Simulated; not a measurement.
# P3Sc3, a composed functional: a self-consistent calculation at fixed positions

Program: an electronic-structure code (development build), plane waves with its own PAW datasets. The cell is a slab in vacuum. It was generated, and needn't be a real material.

## Input

Lengths are in Å, energies in eV and positions fractional. Keys for the starting density, mixing and convergence are left out.

```yaml
crystal:
  lattice:
    - [3.691591, 0.0, 0.0]
    - [1.8239, 3.229291, 0.0]
    - [0.0, 0.0, 24.4718074]
  atoms:
    - { symbol: P, position: [0.747449, 0.737743, 0.41326072] }
    - { symbol: P, position: [0.139311, 0.097168, 0.53163725] }
    - { symbol: P, position: [0.337266, 0.462654, 0.65266154] }
    - { symbol: Sc, position: [0.075779, 0.101115, 0.34733847] }
    - { symbol: Sc, position: [0.375242, 0.467019, 0.47264721] }
    - { symbol: Sc, position: [0.727684, 0.775941, 0.59540667] }
kpoints:
  mp_grid: { grid: [6, 6, 1], shift: [0.5, 0.0, 0.0] }
magnetization:
  spin_polarized: false
scf:
  occupations: { method: fermi_dirac }
  lower_state_search: "off"
hamiltonian:
  pseudopotentials: { kind: paw }
  xc: { exchange: pbe, correlation: none }
efield:
  axis: 3
  dipole_correction: true
basis:
  ecutwfc: 420
```

## Result

- Free energy: -8557.9256 eV per cell, -1426.3209 eV per atom (its zero depends on the PAW datasets)
- Energy extrapolated to zero smearing: -8557.8242 eV per cell
- Valence electrons: 48
- k-points at the start of the run: 18
- Spin: not polarised

Electrons near each atom are the smooth valence density's integral over a sphere (radii in Å: P 1.39, Sc 1.40). The spheres may overlap, only waves up to 11 Å⁻¹ are summed, and the values aren't ionic charges.

| Atom | Electrons |
|---|---|
| P 1 | 4.76 |
| P 2 | 4.80 |
| P 3 | 4.31 |
| Sc 4 | 9.38 |
| Sc 5 | 9.81 |
| Sc 6 | 9.78 |

Long-wave Fourier components of the smooth valence density, as the integral over the cell of the density times exp(-iG·r), in electrons:

| h k l | d, Å | Re | Im |
|---|---|---|---|
| 0 0 1 | 24.472 | -37.8 | -2.15 |
| 0 0 2 | 12.236 | 15.1 | 1.54 |
| 0 0 3 | 8.157 | 3.98 | 1.35 |
| 0 0 4 | 6.118 | -9.29 | -3.30 |
| 0 0 5 | 4.894 | 3.31 | 1.36 |
| 0 0 6 | 4.079 | 4.28 | 4.44 |
| 0 0 7 | 3.496 | -6.29 | -10.8 |
| 0 1 0 | 3.229 | -0.61 | 1.81 |
| 1 0 0 | 3.214 | 0.43 | -2.40 |
| 0 1 1 | 3.201 | -3.30 | -5.93 |
| 0 1 -1 | 3.201 | 7.49 | 1.51 |
| 1 1 0 | 3.196 | -1.47 | -0.51 |
| 1 0 1 | 3.187 | -2.78 | -3.23 |
| 1 0 -1 | 3.187 | 5.50 | 6.72 |

This state isn't known to be the ground state.
